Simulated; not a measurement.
# Na2B2Cl8, r2SCAN: a self-consistent calculation at fixed positions

Program: an electronic-structure code (development build), plane waves with its own PAW datasets. The cell is a known structure type with other elements put in, then strained and with its atoms displaced. It was generated, and needn't be a real material.

## Input

Lengths are in Å, energies in eV and positions fractional. Keys for the starting density, mixing and convergence are left out.

```yaml
crystal:
  lattice:
    - [4.108066, 3.749894, -0.007511]
    - [4.15768, -3.804063, -0.033636]
    - [0.040875, -0.028334, -8.20696]
  atoms:
    - { symbol: Na, position: [0.655101, 0.35745, 0.74518] }
    - { symbol: Na, position: [0.35018, 0.661407, 0.255477] }
    - { symbol: B, position: [0.163862, 0.832797, 0.748775] }
    - { symbol: B, position: [0.84363, 0.155796, 0.247371] }
    - { symbol: Cl, position: [0.296068, 0.70041, 0.90268] }
    - { symbol: Cl, position: [0.705632, 0.302699, 0.41312] }
    - { symbol: Cl, position: [0.700913, 0.290716, 0.081282] }
    - { symbol: Cl, position: [0.293599, 0.695496, 0.582508] }
    - { symbol: Cl, position: [0.197273, 0.1257, 0.750185] }
    - { symbol: Cl, position: [0.804739, 0.868243, 0.256917] }
    - { symbol: Cl, position: [0.136694, 0.210494, 0.244883] }
    - { symbol: Cl, position: [0.871011, 0.811988, 0.756415] }
kpoints:
  mp_grid: { grid: [3, 3, 3], shift: [0.0, 0.5, 0.5] }
magnetization:
  spin_polarized: false
scf:
  occupations: { method: fermi_dirac }
  lower_state_search: "off"
hamiltonian:
  pseudopotentials: { kind: paw }
  xc: r2scan
basis:
  ecutwfc: 500
```

## Result

- Free energy: -11971.4570 eV per cell, -997.6214 eV per atom (its zero depends on the PAW datasets)
- Energy extrapolated to zero smearing: -11971.4570 eV per cell
- Valence electrons: 80
- k-points at the start of the run: 14
- Spin: not polarised

Electrons near each atom are the smooth valence density's integral over a sphere (radii in Å: Na 1.40, B 1.15, Cl 1.28). The spheres may overlap, only waves up to 11 Å⁻¹ are summed, and the values aren't ionic charges.

| Atom | Electrons |
|---|---|
| Na 1 | 8.18 |
| Na 2 | 8.17 |
| B 3 | 4.85 |
| B 4 | 4.47 |
| Cl 5 | 6.64 |
| Cl 6 | 6.49 |
| Cl 7 | 6.51 |
| Cl 8 | 6.53 |
| Cl 9 | 6.54 |
| Cl 10 | 6.55 |
| Cl 11 | 6.52 |
| Cl 12 | 6.58 |

Long-wave Fourier components of the smooth valence density, as its integral over the cell times exp(-iG·r), in electrons:

| h k l | d, Å | Re | Im |
|---|---|---|---|
| 0 0 1 | 8.207 | -0.55 | 0.43 |
| 0 1 0 | 5.612 | -2.15 | 0.38 |
| 1 0 0 | 5.540 | -1.62 | -0.16 |
| 0 1 1 | 4.658 | -3.06 | -0.87 |
| 0 1 -1 | 4.607 | 4.56 | -0.37 |
| 1 0 1 | 4.595 | 3.88 | 0.42 |
| 1 0 -1 | 4.588 | -3.19 | -0.03 |
| 1 1 0 | 4.133 | 28.4 | -0.24 |
| 0 0 2 | 4.103 | -28.5 | 1.04 |
| 1 -1 0 | 3.777 | -4.72 | 0.17 |
| 1 1 1 | 3.706 | -0.64 | 1.24 |
| 1 1 -1 | 3.676 | -0.67 | -1.00 |
| 1 -1 -1 | 3.440 | -17.5 | -0.47 |
| 1 -1 1 | 3.422 | 17.9 | 0.18 |

This state isn't known to be the ground state.
